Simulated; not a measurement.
# GdN, PBE +U: a self-consistent calculation at fixed positions

Program: an electronic-structure code (development build), plane waves with its own PAW datasets. The cell matches entry 9008638 of the Crystallography Open Database, at 1.048 times its volume per atom.

## Input

Lengths are in Å, energies in eV and positions fractional. Keys for the starting density, mixing and convergence are left out.

```yaml
crystal:
  lattice:
    - [0.0, 2.539233, 2.539233]
    - [2.539233, 0.0, 2.539233]
    - [2.539233, 2.539233, 0.0]
  atoms:
    - { symbol: Gd, position: [0.0, 0.0, 0.0] }
    - { symbol: "N", position: [0.5, 0.5, 0.5] }
kpoints:
  mp_grid: { grid: [6, 6, 6], shift: [0.0, 0.0, 0.0] }
magnetization:
  spin_polarized: false
scf:
  occupations: { method: gaussian, width: 0.0322 }
hamiltonian:
  pseudopotentials: { kind: paw }
  xc: pbe
  hubbard:
    projectors: atomic
    sites: [{ species: Gd, l: f, u: 3.41, j: 0.65 }]
basis:
  ecutwfc: 420
```

## Result

- Free energy: -9711.2442 eV per cell, -4855.6221 eV per atom (its zero depends on the PAW datasets)
- Energy extrapolated to zero smearing: -9711.2433 eV per cell
- Valence electrons: 23
- k-points at the start of the run: 112 (the crystal's symmetry wasn't imposed)
- Spin: not polarised

Electrons near each atom are the smooth valence density's integral over a sphere (radii in Å: Gd 1.40, N 1.02). The spheres may overlap, only waves up to 11 Å⁻¹ are summed, and the values aren't ionic charges.

| Atom | Electrons |
|---|---|
| Gd 1 | 15.88 |
| N 2 | 4.71 |

Eigenvalues of the Hubbard occupation matrices (for one spin):

- Gd 1 4f: 0.01 0.01 0.02 0.81 0.93 0.98 0.99

Long-wave Fourier components of the smooth valence density, as its integral over the cell times exp(-iG·r), in electrons:

| h k l | d, Å | Re | Im |
|---|---|---|---|
| 0 0 1 | 2.932 | 6.91 | 0.00 |
| 0 1 0 | 2.932 | 6.91 | 0.00 |
| 1 0 0 | 2.932 | 6.91 | 0.00 |
| 1 1 1 | 2.932 | 6.95 | 0.00 |
| 0 1 1 | 2.539 | 12.0 | 0.00 |
| 1 0 1 | 2.539 | 12.0 | 0.00 |
| 1 1 0 | 2.539 | 11.9 | 0.00 |
| 1 2 1 | 1.796 | 7.03 | 0.00 |
| 2 1 1 | 1.796 | 7.03 | 0.00 |
| 0 1 -1 | 1.796 | 7.04 | 0.00 |
| 1 0 -1 | 1.796 | 7.04 | 0.00 |
| 1 1 2 | 1.796 | 7.04 | 0.00 |
| 1 -1 0 | 1.796 | 7.05 | 0.00 |
| 0 1 2 | 1.531 | 2.82 | 0.00 |

This state isn't known to be the ground state.
